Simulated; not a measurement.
# As8, r2SCAN: a self-consistent calculation at fixed positions

Program: an electronic-structure code (development build), plane waves with its own PAW datasets. The system is an isolated atom, molecule or cluster in a periodic box.

## Input

Lengths are in Å, energies in eV and positions fractional. Keys for the starting density, mixing and convergence are left out.

```yaml
crystal:
  lattice:
    - [15.944493, 0.0, 0.0]
    - [0.0, 15.944493, 0.0]
    - [0.0, 0.0, 15.944493]
  atoms:
    - { symbol: As, position: [0.5, 0.5, 0.5] }
    - { symbol: As, position: [0.5, 0.451729614, 0.370546178] }
    - { symbol: As, position: [0.390623284, 0.585814019, 0.5] }
    - { symbol: As, position: [0.609376716, 0.585814019, 0.5] }
    - { symbol: As, position: [0.390623284, 0.365915596, 0.370546178] }
    - { symbol: As, position: [0.281246568, 0.5, 0.5] }
    - { symbol: As, position: [0.718753432, 0.5, 0.5] }
    - { symbol: As, position: [0.609376716, 0.365915596, 0.370546178] }
kpoints:
  mp_grid: { grid: [1, 1, 1], shift: [0.0, 0.0, 0.0] }
magnetization:
  spin_polarized: false
scf:
  occupations: { method: fermi_dirac, width: 0.0249 }
  lower_state_search: "off"
hamiltonian:
  pseudopotentials: { kind: paw }
  xc: r2scan
basis:
  ecutwfc: 500
```

## Result

- Free energy: -38907.6399 eV per cell, -4863.4550 eV per atom (its zero depends on the PAW datasets)
- Energy extrapolated to zero smearing: -38907.6370 eV per cell
- Valence electrons: 120
- k-points at the start of the run: 1
- Spin: not polarised

Electrons near each atom are the smooth valence density's integral over a sphere (radii in Å: As 1.40). The spheres may overlap, only waves up to 11 Å⁻¹ are summed, and the values aren't ionic charges.

| Atom | Electrons |
|---|---|
| As 1 | 14.57 |
| As 2 | 14.56 |
| As 3 | 14.26 |
| As 4 | 14.26 |
| As 5 | 13.87 |
| As 6 | 13.84 |
| As 7 | 13.84 |
| As 8 | 13.87 |

Long-wave Fourier components of the smooth valence density, as its integral over the cell times exp(-iG·r), in electrons:

| h k l | d, Å | Re | Im |
|---|---|---|---|
| 0 0 1 | 15.944 | -104 | -32.1 |
| 0 1 0 | 15.944 | -103 | -11.3 |
| 1 0 0 | 15.944 | -80.7 | 0.00 |
| 0 1 1 | 11.274 | 72.1 | 27.0 |
| 0 1 -1 | 11.274 | 110 | -21.1 |
| 1 0 1 | 11.274 | 67.8 | 26.8 |
| 1 0 -1 | 11.274 | 67.8 | -26.8 |
| 1 1 0 | 11.274 | 68.0 | 9.57 |
| 1 -1 0 | 11.274 | 68.0 | -9.57 |
| 1 1 1 | 9.206 | -42.9 | -23.4 |
| 1 1 -1 | 9.206 | -73.1 | 17.6 |
| 1 -1 1 | 9.206 | -73.1 | -17.6 |
| 1 -1 -1 | 9.206 | -42.9 | 23.4 |
| 0 0 2 | 7.972 | 67.6 | 41.9 |

This state isn't known to be the ground state.
